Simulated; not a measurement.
# H4O4Pb4Br4, RPBE: a self-consistent calculation at fixed positions

Program: an electronic-structure code (development build), plane waves with its own PAW datasets. The cell matches entry 1521754 of the Crystallography Open Database, at 1.023 times its volume per atom.

## Input

Lengths are in Å, energies in eV and positions fractional. Keys for the starting density, mixing and convergence are left out.

```yaml
crystal:
  lattice:
    - [7.447542, 0.0, 0.0]
    - [0.0, 4.119552, 0.0]
    - [0.0, 0.0, 10.098244]
  atoms:
    - { symbol: H, position: [0.2985, 0.25, 0.3863] }
    - { symbol: H, position: [0.2015, 0.75, 0.8863] }
    - { symbol: H, position: [0.7985, 0.25, 0.1137] }
    - { symbol: H, position: [0.7015, 0.75, 0.6137] }
    - { symbol: O, position: [0.379, 0.25, 0.4617] }
    - { symbol: O, position: [0.121, 0.75, 0.9617] }
    - { symbol: O, position: [0.879, 0.25, 0.0383] }
    - { symbol: O, position: [0.621, 0.75, 0.5383] }
    - { symbol: Pb, position: [0.1941, 0.25, 0.0832] }
    - { symbol: Pb, position: [0.3059, 0.75, 0.5832] }
    - { symbol: Pb, position: [0.6941, 0.25, 0.4168] }
    - { symbol: Pb, position: [0.8059, 0.75, 0.9168] }
    - { symbol: Br, position: [0.0536, 0.75, 0.32] }
    - { symbol: Br, position: [0.4464, 0.25, 0.82] }
    - { symbol: Br, position: [0.5536, 0.75, 0.18] }
    - { symbol: Br, position: [0.9464, 0.25, 0.68] }
kpoints:
  mp_grid: { grid: [3, 5, 2], shift: [0.5, 0.5, 0.5] }
magnetization:
  spin_polarized: false
scf:
  occupations: { method: fermi_dirac }
  lower_state_search: "off"
hamiltonian:
  pseudopotentials: { kind: paw }
  xc: rpbe
basis:
  ecutwfc: 420
```

## Result

- Free energy: -61192.1585 eV per cell, -3824.5099 eV per atom (its zero depends on the PAW datasets)
- Energy extrapolated to zero smearing: -61192.1585 eV per cell
- Valence electrons: 112
- k-points at the start of the run: 6
- Spin: not polarised

Electrons near each atom are the smooth valence density's integral over a sphere (radii in Å: H 0.66, O 0.95, Pb 1.40, Br 1.40). The spheres may overlap, only waves up to 11 Å⁻¹ are summed, and the values aren't ionic charges.

| Atom | Electrons |
|---|---|
| H 1 | 1.05 |
| H 2 | 1.05 |
| H 3 | 1.05 |
| H 4 | 1.05 |
| O 5 | 5.83 |
| O 6 | 5.83 |
| O 7 | 5.83 |
| O 8 | 5.83 |
| Pb 9 | 11.81 |
| Pb 10 | 11.81 |
| Pb 11 | 11.81 |
| Pb 12 | 11.81 |
| Br 13 | 6.08 |
| Br 14 | 6.08 |
| Br 15 | 6.08 |
| Br 16 | 6.08 |

Long-wave Fourier components of the smooth valence density, as its integral over the cell times exp(-iG·r), in electrons:

| h k l | d, Å | Re | Im |
|---|---|---|---|
| 1 0 1 | 5.994 | 21.1 | 0.00 |
| 1 0 -1 | 5.994 | 21.1 | 0.00 |
| 0 0 2 | 5.049 | 28.1 | 0.00 |
| 1 0 2 | 4.179 | -17.8 | 0.00 |
| 1 0 -2 | 4.179 | 17.8 | 0.00 |
| 0 1 1 | 3.814 | -9.79 | 0.00 |
| 0 1 -1 | 3.814 | 9.79 | 0.00 |
| 2 0 0 | 3.724 | -15.9 | 0.00 |
| 2 0 1 | 3.494 | -13.8 | 0.00 |
| 2 0 -1 | 3.494 | 13.8 | 0.00 |
| 1 1 1 | 3.395 | -14.5 | 0.00 |
| 1 1 -1 | 3.395 | -14.5 | 0.00 |
| 1 -1 1 | 3.395 | 14.5 | 0.00 |
| 1 -1 -1 | 3.395 | 14.5 | 0.00 |

This state isn't known to be the ground state.
